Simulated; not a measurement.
# In, PBE: a self-consistent calculation at fixed positions

Program: an electronic-structure code (development build), plane waves with its own PAW datasets. The system is an isolated atom, molecule or cluster in a periodic box.

## Input

Lengths are in Å, energies in eV and positions fractional. Keys for the starting density, mixing and convergence are left out.

```yaml
crystal:
  lattice:
    - [8.351572, 0.0, 0.0]
    - [0.0, 9.864547, 0.0]
    - [0.0, 0.0, 9.075073]
  atoms:
    - { symbol: In, position: [0.137518, 0.228231, 0.605053] }
kpoints:
  mp_grid: { grid: [1, 1, 1], shift: [0.0, 0.0, 0.0] }
magnetization:
  spin_polarized: false
scf:
  occupations: { method: methfessel_paxton, width: 0.0195 }
  lower_state_search: "off"
hamiltonian:
  pseudopotentials: { kind: paw }
  xc: pbe
basis:
  ecutwfc: 420
```

## Result

- Free energy: -5595.2844 eV per cell, -5595.2844 eV per atom (its zero depends on the PAW datasets)
- Energy extrapolated to zero smearing: -5595.2825 eV per cell
- Valence electrons: 13
- k-points at the start of the run: 1
- Spin: not polarised

Electrons near each atom are the smooth valence density's integral over a sphere (radii in Å: In 1.40). The spheres may overlap, only waves up to 11 Å⁻¹ are summed, and the values aren't ionic charges.

| Atom | Electrons |
|---|---|
| In 1 | 11.24 |

Long-wave Fourier components of the smooth valence density, as its integral over the cell times exp(-iG·r), in electrons:

| h k l | d, Å | Re | Im |
|---|---|---|---|
| 0 1 0 | 9.864 | 1.65 | -12.0 |
| 0 0 1 | 9.075 | -9.48 | 7.36 |
| 1 0 0 | 8.352 | 7.75 | -9.08 |
| 0 1 1 | 6.679 | 5.63 | 9.75 |
| 0 1 -1 | 6.679 | -8.05 | 7.86 |
| 1 1 0 | 6.374 | -7.44 | -8.36 |
| 1 -1 0 | 6.374 | 9.43 | 6.04 |
| 1 0 1 | 6.145 | -0.52 | 11.1 |
| 1 0 -1 | 6.145 | -10.9 | 2.25 |
| 1 1 1 | 5.216 | 10.3 | 1.91 |
| 1 1 -1 | 5.216 | 0.70 | 10.5 |
| 1 -1 1 | 5.216 | -10.4 | 0.94 |
| 1 -1 -1 | 5.216 | -3.50 | -9.88 |
| 0 2 0 | 4.932 | -9.73 | -2.73 |

This state isn't known to be the ground state.
